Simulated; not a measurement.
# Pt2Li4, PBE: a self-consistent calculation at fixed positions

Program: an electronic-structure code (development build), plane waves with its own PAW datasets. The cell is a crystal's, with a point defect. It was generated, and needn't be a real material.

## Input

Lengths are in Å, energies in eV and positions fractional. Keys for the starting density, mixing and convergence are left out.

```yaml
crystal:
  lattice:
    - [2.062798, 3.593716, 0.001455]
    - [-2.049108, 3.585811, 0.002733]
    - [-0.001625, 0.003074, 5.305789]
  atoms:
    - { symbol: Pt, position: [0.036622, 0.897759, 0.008287] }
    - { symbol: Li, position: [0.016043, 0.005428, 0.507485] }
    - { symbol: Pt, position: [0.348548, 0.303157, 0.258858] }
    - { symbol: Li, position: [0.329956, 0.315746, 0.749355] }
    - { symbol: Li, position: [0.634189, 0.694333, 0.218401] }
    - { symbol: Li, position: [0.623953, 0.724376, 0.736268] }
kpoints:
  mp_grid: { grid: [5, 5, 4], shift: [0.0, 0.0, 0.5] }
magnetization:
  spin_polarized: false
scf:
  occupations: { method: fermi_dirac }
  lower_state_search: "off"
hamiltonian:
  pseudopotentials: { kind: paw }
  xc: pbe
basis:
  ecutwfc: 420
```

## Result

- Free energy: -25866.3960 eV per cell, -4311.0660 eV per atom (its zero depends on the PAW datasets)
- Energy extrapolated to zero smearing: -25866.3794 eV per cell
- Valence electrons: 48
- k-points at the start of the run: 50
- Spin: not polarised

Electrons near each atom are the smooth valence density's integral over a sphere (radii in Å: Pt 1.40, Li 1.40). The spheres may overlap, only waves up to 11 Å⁻¹ are summed, and the values aren't ionic charges.

| Atom | Electrons |
|---|---|
| Pt 1 | 17.09 |
| Li 2 | 3.02 |
| Pt 3 | 17.11 |
| Li 4 | 3.09 |
| Li 5 | 3.77 |
| Li 6 | 2.91 |

Long-wave Fourier components of the smooth valence density, as its integral over the cell times exp(-iG·r), in electrons:

| h k l | d, Å | Re | Im |
|---|---|---|---|
| 0 0 1 | 5.306 | 12.1 | -13.4 |
| 1 1 0 | 3.590 | 2.85 | 13.2 |
| 1 0 0 | 3.574 | 3.14 | -12.2 |
| 0 1 0 | 3.562 | 6.16 | -2.29 |
| 1 1 1 | 2.975 | 15.6 | 8.36 |
| 1 1 -1 | 2.972 | 0.94 | -0.72 |
| 1 0 1 | 2.964 | 1.73 | 3.30 |
| 1 0 -1 | 2.964 | 15.9 | -6.43 |
| 0 1 1 | 2.959 | -1.43 | 10.1 |
| 0 1 -1 | 2.956 | 15.0 | 4.57 |
| 0 0 2 | 2.653 | -3.30 | -0.89 |
| 1 1 2 | 2.135 | 13.4 | -2.66 |
| 1 1 -2 | 2.132 | 15.6 | -1.02 |
| 1 0 2 | 2.130 | 16.3 | 2.47 |

This state isn't known to be the ground state.
